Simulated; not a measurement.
# AgClMg4Zn8, r2SCAN: a self-consistent calculation at fixed positions

Program: an electronic-structure code (development build), plane waves with its own PAW datasets. The cell is a stack of two films. It was generated, and needn't be a real material.

## Input

Lengths are in Å, energies in eV and positions fractional. Keys for the starting density, mixing and convergence are left out.

```yaml
crystal:
  lattice:
    - [4.510781, 0.050403, 0.066938]
    - [2.21174, -3.909851, 0.059516]
    - [0.206438, -0.092759, 14.153583]
  atoms:
    - { symbol: Ag, position: [0.34984, 0.218629, 0.121666] }
    - { symbol: Cl, position: [0.722337, 0.53713, 0.052932] }
    - { symbol: Mg, position: [0.126445, 0.000907, 0.939215] }
    - { symbol: Mg, position: [0.379443, 0.339017, 0.524932] }
    - { symbol: Mg, position: [0.094889, 0.020148, 0.415691] }
    - { symbol: Mg, position: [0.449222, 0.389418, 0.818064] }
    - { symbol: Zn, position: [0.681818, 0.791568, 0.851835] }
    - { symbol: Zn, position: [0.726916, 0.717564, 0.476519] }
    - { symbol: Zn, position: [0.522933, 0.069061, 0.258256] }
    - { symbol: Zn, position: [0.899336, 0.863637, 0.669765] }
    - { symbol: Zn, position: [0.056591, 0.578498, 0.262412] }
    - { symbol: Zn, position: [0.857391, 0.450623, 0.67117] }
    - { symbol: Zn, position: [0.575349, 0.539467, 0.250752] }
    - { symbol: Zn, position: [0.437831, 0.892987, 0.647993] }
kpoints:
  mp_grid: { grid: [5, 5, 2], shift: [0.0, 0.0, 0.0] }
magnetization:
  spin_polarized: false
scf:
  occupations: { method: fermi_dirac, width: 0.0244 }
  lower_state_search: "off"
hamiltonian:
  pseudopotentials: { kind: paw }
  xc: r2scan
basis:
  ecutwfc: 500
```

## Result

- Free energy: -42992.2031 eV per cell, -3070.8716 eV per atom (its zero depends on the PAW datasets)
- Energy extrapolated to zero smearing: -42992.1993 eV per cell
- Valence electrons: 162
- k-points at the start of the run: 26
- Spin: not polarised

Electrons near each atom are the smooth valence density's integral over a sphere (radii in Å: Ag 1.40, Cl 1.28, Mg 1.40, Zn 1.40). The spheres may overlap, only waves up to 11 Å⁻¹ are summed, and the values aren't ionic charges.

| Atom | Electrons |
|---|---|
| Ag 1 | 18.33 |
| Cl 2 | 6.22 |
| Mg 3 | 8.83 |
| Mg 4 | 9.05 |
| Mg 5 | 8.92 |
| Mg 6 | 9.03 |
| Zn 7 | 11.33 |
| Zn 8 | 11.33 |
| Zn 9 | 12.20 |
| Zn 10 | 12.09 |
| Zn 11 | 11.72 |
| Zn 12 | 12.13 |
| Zn 13 | 11.68 |
| Zn 14 | 12.09 |

Long-wave Fourier components of the smooth valence density, as its integral over the cell times exp(-iG·r), in electrons:

| h k l | d, Å | Re | Im |
|---|---|---|---|
| 0 0 1 | 14.148 | -9.69 | -3.39 |
| 0 0 2 | 7.074 | -21.6 | -15.3 |
| 0 0 3 | 4.716 | -4.57 | 15.8 |
| 1 0 0 | 3.950 | -20.4 | 4.94 |
| 0 1 0 | 3.934 | -0.02 | 5.67 |
| 1 1 0 | 3.874 | -32.5 | -1.43 |
| 1 0 1 | 3.824 | -22.9 | -1.17 |
| 0 1 1 | 3.804 | -15.6 | -6.55 |
| 1 0 -1 | 3.786 | 8.02 | -17.4 |
| 0 1 -1 | 3.777 | 16.5 | -20.4 |
| 1 1 1 | 3.768 | 9.42 | 7.37 |
| 1 1 -1 | 3.706 | -6.39 | -5.98 |
| 0 0 4 | 3.537 | -0.15 | 13.9 |
| 1 0 2 | 3.478 | 5.04 | -1.01 |

This state isn't known to be the ground state.
